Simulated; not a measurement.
# Eu2As2Ag2, a composed functional: a self-consistent calculation at fixed positions

Program: an electronic-structure code (development build), plane waves with its own PAW datasets. The cell is strained, with displaced atoms. It was generated, and needn't be a real material.

## Input

Lengths are in Å, energies in eV and positions fractional. Keys for the starting density, mixing and convergence are left out.

```yaml
crystal:
  lattice:
    - [2.2805, 3.998201, -0.003935]
    - [-2.316149, 4.018783, -0.004097]
    - [0.000291, -0.008326, 8.36049]
  atoms:
    - { symbol: Eu, position: [0.956782, 0.038976, 0.02088], spin: 7.0 }
    - { symbol: Eu, position: [0.016809, 0.976431, 0.470199], spin: -7.0 }
    - { symbol: As, position: [0.385746, 0.280155, 0.26107], spin: 0.0 }
    - { symbol: As, position: [0.726311, 0.658634, 0.718781], spin: 0.0 }
    - { symbol: Ag, position: [0.355728, 0.40291, 0.73169], spin: 0.0 }
    - { symbol: Ag, position: [0.6837, 0.691125, 0.256693], spin: 0.0 }
kpoints:
  mp_grid: { grid: [3, 3, 1], shift: [0, 0, 0] }
magnetization:
  spin_polarized: true
scf:
  occupations: { method: fermi_dirac }
hamiltonian:
  pseudopotentials: { kind: paw }
  xc:
    exchange: pbe
    correlation: pbe
    exx: [{ coeff: 0.205, omega: 0.55 }, { coeff: 0.091 }]
basis:
  ecutwfc: 420
```

## Result

The hybrid ran on the mesh above. Its free energy and density were then corrected to a 5×5×2 mesh, by adding the change that a PBE run showed between the two meshes.

- Free energy: -42439.4036 eV per cell, -7073.2339 eV per atom (its zero depends on the PAW datasets)
- Valence electrons: 102
- k-points at the start of the run: 5
- Spin: collinear
- Total spin moment of the cell: about 0.0 μB

Electrons near each atom are the smooth valence density's integral over a sphere (radii in Å: Eu 1.40, As 1.40, Ag 1.40). The spheres may overlap, only waves up to 11 Å⁻¹ are summed, and the values aren't ionic charges. The spin moments are the program's own, from other spheres that don't overlap.

| Atom | Electrons | Spin moment, μB |
|---|---|---|
| Eu 1 | 14.81 | 6.90 |
| Eu 2 | 14.86 | -6.89 |
| As 3 | 14.23 | 0.00 |
| As 4 | 14.06 | 0.00 |
| Ag 5 | 18.15 | 0.00 |
| Ag 6 | 18.23 | 0.00 |

Long-wave Fourier components of the smooth valence density, as its integral over the cell times exp(-iG·r), in electrons:

| h k l | d, Å | Re | Im |
|---|---|---|---|
| 0 0 1 | 8.361 | -6.46 | -5.19 |
| 0 0 2 | 4.180 | -29.7 | -3.82 |
| 1 1 0 | 4.008 | -0.69 | 7.64 |
| 0 1 0 | 4.003 | -2.82 | 2.50 |
| 1 0 0 | 3.972 | -2.50 | 7.76 |
| 1 1 -1 | 3.617 | 9.38 | -5.19 |
| 0 1 -1 | 3.612 | 1.92 | 8.81 |
| 1 1 1 | 3.612 | -4.45 | 3.99 |
| 0 1 1 | 3.609 | 3.61 | -18.9 |
| 1 0 -1 | 3.589 | -4.01 | 2.86 |
| 1 0 1 | 3.587 | 7.78 | 3.60 |
| 1 1 -2 | 2.896 | 37.9 | -7.36 |
| 0 1 -2 | 2.893 | 37.8 | -8.27 |
| 1 1 2 | 2.890 | 37.5 | -2.84 |

This state isn't known to be the ground state.
